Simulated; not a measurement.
# I6Si2, a composed functional: a self-consistent calculation at fixed positions

Program: an electronic-structure code (development build), plane waves with its own PAW datasets. The cell is disordered. It was generated, and needn't be a real material.

## Input

Lengths are in Å, energies in eV and positions fractional. Keys for the starting density, mixing and convergence are left out.

```yaml
crystal:
  lattice:
    - [6.279035, -0.600165, 1.159917]
    - [-1.031651, 6.919852, -1.121396]
    - [0.471979, 0.860975, 8.13285]
  atoms:
    - { symbol: I, position: [0.307316, 0.136363, 0.34313] }
    - { symbol: I, position: [0.288275, 0.372039, 0.757406] }
    - { symbol: I, position: [0.732162, 0.408114, 0.99154] }
    - { symbol: I, position: [0.394979, 0.895748, 0.733213] }
    - { symbol: I, position: [0.284819, 0.650879, 0.15057] }
    - { symbol: I, position: [0.736925, 0.689038, 0.384275] }
    - { symbol: Si, position: [0.842181, 0.274677, 0.567946] }
    - { symbol: Si, position: [0.953008, 0.034198, 0.068032] }
kpoints:
  mp_grid: { grid: [3, 3, 3], shift: [0.0, 0.5, 0.5] }
magnetization:
  spin_polarized: false
scf:
  occupations: { method: cold, width: 0.0405 }
  lower_state_search: "off"
hamiltonian:
  pseudopotentials: { kind: paw }
  xc: { exchange: b88, correlation: vwn5 }
basis:
  ecutwfc: 420
```

## Result

- Free energy: -46878.9633 eV per cell, -5859.8704 eV per atom (its zero depends on the PAW datasets)
- Energy extrapolated to zero smearing: -46878.9629 eV per cell
- Valence electrons: 110
- k-points at the start of the run: 14
- Spin: not polarised

Electrons near each atom are the smooth valence density's integral over a sphere (radii in Å: I 1.40, Si 1.40). The spheres may overlap, only waves up to 11 Å⁻¹ are summed, and the values aren't ionic charges.

| Atom | Electrons |
|---|---|
| I 1 | 14.99 |
| I 2 | 14.98 |
| I 3 | 14.99 |
| I 4 | 14.98 |
| I 5 | 14.98 |
| I 6 | 14.99 |
| Si 7 | 2.39 |
| Si 8 | 2.39 |

Long-wave Fourier components of the smooth valence density, as its integral over the cell times exp(-iG·r), in electrons:

| h k l | d, Å | Re | Im |
|---|---|---|---|
| 0 0 1 | 7.980 | 3.52 | -4.14 |
| 0 1 0 | 6.837 | -13.4 | 1.56 |
| 1 0 0 | 6.040 | -22.3 | -19.2 |
| 1 0 1 | 5.417 | 10.3 | -5.73 |
| 1 -1 0 | 5.239 | 2.40 | -9.57 |
| 0 1 -1 | 5.202 | -28.7 | -6.79 |
| 0 1 1 | 5.182 | -5.10 | -2.49 |
| 1 -1 1 | 4.824 | -29.8 | -6.60 |
| 1 0 -1 | 4.379 | -5.68 | 8.74 |
| 1 1 0 | 4.043 | -10.4 | -17.2 |
| 1 -1 -1 | 4.039 | -8.62 | 13.0 |
| 0 0 2 | 3.990 | -17.2 | 9.36 |
| 1 1 1 | 3.835 | 28.1 | 0.92 |
| 1 0 2 | 3.723 | 1.50 | 38.3 |

This state isn't known to be the ground state.
